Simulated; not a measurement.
# LiAu2Sb2, a composed functional: a self-consistent calculation at fixed positions

Program: an electronic-structure code (development build), plane waves with its own PAW datasets. The system is an isolated atom, molecule or cluster in a periodic box.

## Input

Lengths are in Å, energies in eV and positions fractional. Keys for the starting density, mixing and convergence are left out.

```yaml
crystal:
  lattice:
    - [17.081911, 0.0, 0.0]
    - [0.0, 17.081911, 0.0]
    - [0.0, 0.0, 17.081911]
  atoms:
    - { symbol: Li, position: [0.5, 0.5, 0.5] }
    - { symbol: Au, position: [0.409780572, 0.409780572, 0.590219428] }
    - { symbol: Sb, position: [0.319561145, 0.5, 0.5] }
    - { symbol: Au, position: [0.409780572, 0.590219428, 0.409780572] }
    - { symbol: Sb, position: [0.5, 0.5, 0.319561145] }
kpoints:
  mp_grid: { grid: [1, 1, 1], shift: [0.0, 0.0, 0.0] }
magnetization:
  spin_polarized: false
scf:
  occupations: { method: fermi_dirac }
  lower_state_search: "off"
hamiltonian:
  pseudopotentials: { kind: paw }
  xc: { exchange: { slater: 0.3, b88: 0.7 }, correlation: vwn5 }
total_charge: 1
basis:
  ecutwfc: 420
```

## Result

- Free energy: -39506.2958 eV per cell, -7901.2592 eV per atom (its zero depends on the PAW datasets)
- Energy extrapolated to zero smearing: -39506.1130 eV per cell
- Valence electrons: 70
- k-points at the start of the run: 1
- Spin: not polarised

Electrons near each atom are the smooth valence density's integral over a sphere (radii in Å: Li 1.40, Au 1.40, Sb 1.40). The spheres may overlap, only waves up to 11 Å⁻¹ are summed, and the values aren't ionic charges.

| Atom | Electrons |
|---|---|
| Li 1 | 2.43 |
| Au 2 | 17.69 |
| Sb 3 | 12.91 |
| Au 4 | 17.76 |
| Sb 5 | 12.87 |

Long-wave Fourier components of the smooth valence density, as its integral over the cell times exp(-iG·r), in electrons:

| h k l | d, Å | Re | Im |
|---|---|---|---|
| 0 0 1 | 17.082 | -54.7 | -13.2 |
| 0 1 0 | 17.082 | -63.0 | 0.02 |
| 1 0 0 | 17.082 | -54.7 | -33.1 |
| 0 1 1 | 12.079 | 59.4 | 12.9 |
| 0 1 -1 | 12.079 | 38.4 | -12.9 |
| 1 0 1 | 12.079 | 40.7 | 42.4 |
| 1 0 -1 | 12.079 | 40.8 | 16.5 |
| 1 1 0 | 12.079 | 48.9 | 29.5 |
| 1 -1 0 | 12.079 | 48.9 | 29.6 |
| 1 1 1 | 9.862 | -44.7 | -44.6 |
| 1 1 -1 | 9.862 | -27.4 | -8.26 |
| 1 -1 1 | 9.862 | -27.4 | -33.6 |
| 1 -1 -1 | 9.862 | -44.9 | -19.3 |
| 0 0 2 | 8.541 | 22.5 | 10.7 |

This state isn't known to be the ground state.
